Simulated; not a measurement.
# Ba2Cd2Sb2F2, PBE with spin-orbit coupling: a self-consistent calculation at fixed positions

Program: an electronic-structure code (development build), plane waves with its own PAW datasets. The cell is strained, with displaced atoms. It was generated, and needn't be a real material.

## Input

Lengths are in Å, energies in eV and positions fractional. Keys for the starting density, mixing and convergence are left out.

```yaml
crystal:
  lattice:
    - [4.531857, 0.052558, -0.15891]
    - [0.052558, 4.709001, 0.065429]
    - [-0.338003, 0.139168, 9.259677]
  atoms:
    - { symbol: Ba, position: [0.256061, 0.253198, 0.356477] }
    - { symbol: Ba, position: [0.760386, 0.7642, 0.63882] }
    - { symbol: Cd, position: [0.238159, 0.74055, 0.996142] }
    - { symbol: Cd, position: [0.757372, 0.243593, 0.003367] }
    - { symbol: Sb, position: [0.255427, 0.257976, 0.812254] }
    - { symbol: Sb, position: [0.745331, 0.755001, 0.18157] }
    - { symbol: F, position: [0.232858, 0.744995, 0.502662] }
    - { symbol: F, position: [0.753144, 0.253366, 0.503517] }
kpoints:
  mp_grid: { grid: [4, 4, 2], shift: [0.5, 0.0, 0.0] }
magnetization:
  noncollinear: true
  spin_orbit: true
scf:
  occupations: { method: fermi_dirac, width: 0.0136 }
hamiltonian:
  pseudopotentials: { kind: paw_fr }
  xc: pbe
basis:
  ecutwfc: 420
```

## Result

- Free energy: -43022.0027 eV per cell, -5377.7503 eV per atom (its zero depends on the PAW datasets)
- Energy extrapolated to zero smearing: -43022.0027 eV per cell
- Valence electrons: 104
- k-points at the start of the run: 16
- Spin: spinor wavefunctions, with every site's spin moment under 0.01 μB

Electrons near each atom are the smooth valence density's integral over a sphere (radii in Å: Ba 1.40, Cd 1.40, Sb 1.40, F 0.96). The spheres may overlap, only waves up to 11 Å⁻¹ are summed, and the values aren't ionic charges.

| Atom | Electrons |
|---|---|
| Ba 1 | 7.36 |
| Ba 2 | 7.37 |
| Cd 3 | 18.79 |
| Cd 4 | 18.79 |
| Sb 5 | 13.24 |
| Sb 6 | 13.26 |
| F 7 | 6.70 |
| F 8 | 6.70 |

Long-wave Fourier components of the smooth valence density, as its integral over the cell times exp(-iG·r), in electrons:

| h k l | d, Å | Re | Im |
|---|---|---|---|
| 0 0 1 | 9.239 | 24.6 | 0.39 |
| 0 1 0 | 4.706 | -0.47 | -0.02 |
| 0 0 2 | 4.620 | 27.4 | -1.10 |
| 1 0 0 | 4.522 | 2.26 | 0.07 |
| 0 1 1 | 4.246 | 11.2 | -0.16 |
| 1 0 -1 | 4.182 | -12.1 | -0.15 |
| 0 1 -1 | 4.143 | -11.7 | 0.69 |
| 1 0 1 | 3.951 | 13.4 | 0.64 |
| 1 0 -2 | 3.354 | -20.8 | 1.28 |
| 0 1 2 | 3.348 | 20.4 | -0.30 |
| 1 1 0 | 3.301 | 12.8 | 4.08 |
| 0 1 -2 | 3.248 | -20.7 | 1.77 |
| 1 -1 0 | 3.222 | -13.0 | 1.31 |
| 1 1 -1 | 3.140 | 14.7 | 0.76 |

This state isn't known to be the ground state.
